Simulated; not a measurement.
# C2Cl6F6Si2, r2SCAN: a self-consistent calculation at fixed positions

Program: an electronic-structure code (development build), plane waves with its own PAW datasets. The cell matches entry 7221523 of the Crystallography Open Database, at 0.982 times its volume per atom.

## Input

Lengths are in Å, energies in eV and positions fractional. Keys for the starting density, mixing and convergence are left out.

```yaml
crystal:
  lattice:
    - [5.787208, 4.663464, 0.0]
    - [5.787208, -4.663464, 0.0]
    - [0.293734, 0.0, -6.18281]
  atoms:
    - { symbol: C, position: [0.3542, 0.3542, 0.2408] }
    - { symbol: C, position: [0.6458, 0.6458, 0.7592] }
    - { symbol: Cl, position: [0.3005, 0.9488, 0.19383] }
    - { symbol: Cl, position: [0.0512, 0.6995, 0.80617] }
    - { symbol: Cl, position: [0.6995, 0.0512, 0.80617] }
    - { symbol: Cl, position: [0.9488, 0.3005, 0.19383] }
    - { symbol: F, position: [0.37036, 0.37036, 0.0265] }
    - { symbol: F, position: [0.62964, 0.62964, 0.9735] }
    - { symbol: Cl, position: [0.17275, 0.17275, 0.6389] }
    - { symbol: Cl, position: [0.82725, 0.82725, 0.3611] }
    - { symbol: Si, position: [0.19175, 0.19175, 0.31805] }
    - { symbol: Si, position: [0.80825, 0.80825, 0.68195] }
    - { symbol: F, position: [0.52016, 0.29056, 0.3157] }
    - { symbol: F, position: [0.70944, 0.47984, 0.6843] }
    - { symbol: F, position: [0.47984, 0.70944, 0.6843] }
    - { symbol: F, position: [0.29056, 0.52016, 0.3157] }
kpoints:
  mp_grid: { grid: [3, 3, 3], shift: [0.5, 0.5, 0.5] }
magnetization:
  spin_polarized: false
scf:
  occupations: { method: fermi_dirac }
  lower_state_search: "off"
hamiltonian:
  pseudopotentials: { kind: paw }
  xc: r2scan
basis:
  ecutwfc: 500
```

## Result

- Free energy: -13148.4320 eV per cell, -821.7770 eV per atom (its zero depends on the PAW datasets)
- Energy extrapolated to zero smearing: -13148.4320 eV per cell
- Valence electrons: 100
- k-points at the start of the run: 10
- Spin: not polarised

Electrons near each atom are the smooth valence density's integral over a sphere (radii in Å: C 1.06, Cl 1.28, F 0.96, Si 1.40). The spheres may overlap, only waves up to 11 Å⁻¹ are summed, and the values aren't ionic charges.

| Atom | Electrons |
|---|---|
| C 1 | 5.87 |
| C 2 | 5.87 |
| Cl 3 | 6.34 |
| Cl 4 | 6.34 |
| Cl 5 | 6.34 |
| Cl 6 | 6.34 |
| F 7 | 6.90 |
| F 8 | 6.90 |
| Cl 9 | 6.34 |
| Cl 10 | 6.34 |
| Si 11 | 4.72 |
| Si 12 | 4.72 |
| F 13 | 6.91 |
| F 14 | 6.91 |
| F 15 | 6.91 |
| F 16 | 6.91 |

Long-wave Fourier components of the smooth valence density, as the integral over the cell of the density times exp(-iG·r), in electrons:

| h k l | d, Å | Re | Im |
|---|---|---|---|
| 0 1 0 | 7.259 | -14.2 | 0.00 |
| 1 0 0 | 7.259 | -14.2 | 0.00 |
| 0 0 1 | 6.183 | 0.98 | 0.00 |
| 1 1 0 | 5.781 | -3.14 | 0.00 |
| 0 1 1 | 4.778 | -22.8 | 0.00 |
| 1 0 1 | 4.778 | -22.8 | 0.00 |
| 1 -1 0 | 4.663 | 23.8 | 0.00 |
| 0 1 -1 | 4.639 | 14.7 | 0.00 |
| 1 0 -1 | 4.639 | 14.7 | 0.00 |
| 1 1 1 | 4.326 | 13.9 | 0.00 |
| 1 1 -1 | 4.126 | -13.4 | 0.00 |
| 1 -1 1 | 3.723 | 0.13 | 0.00 |
| 1 -1 -1 | 3.723 | 0.13 | 0.00 |
| 0 2 0 | 3.630 | -8.06 | 0.00 |

This state isn't known to be the ground state.
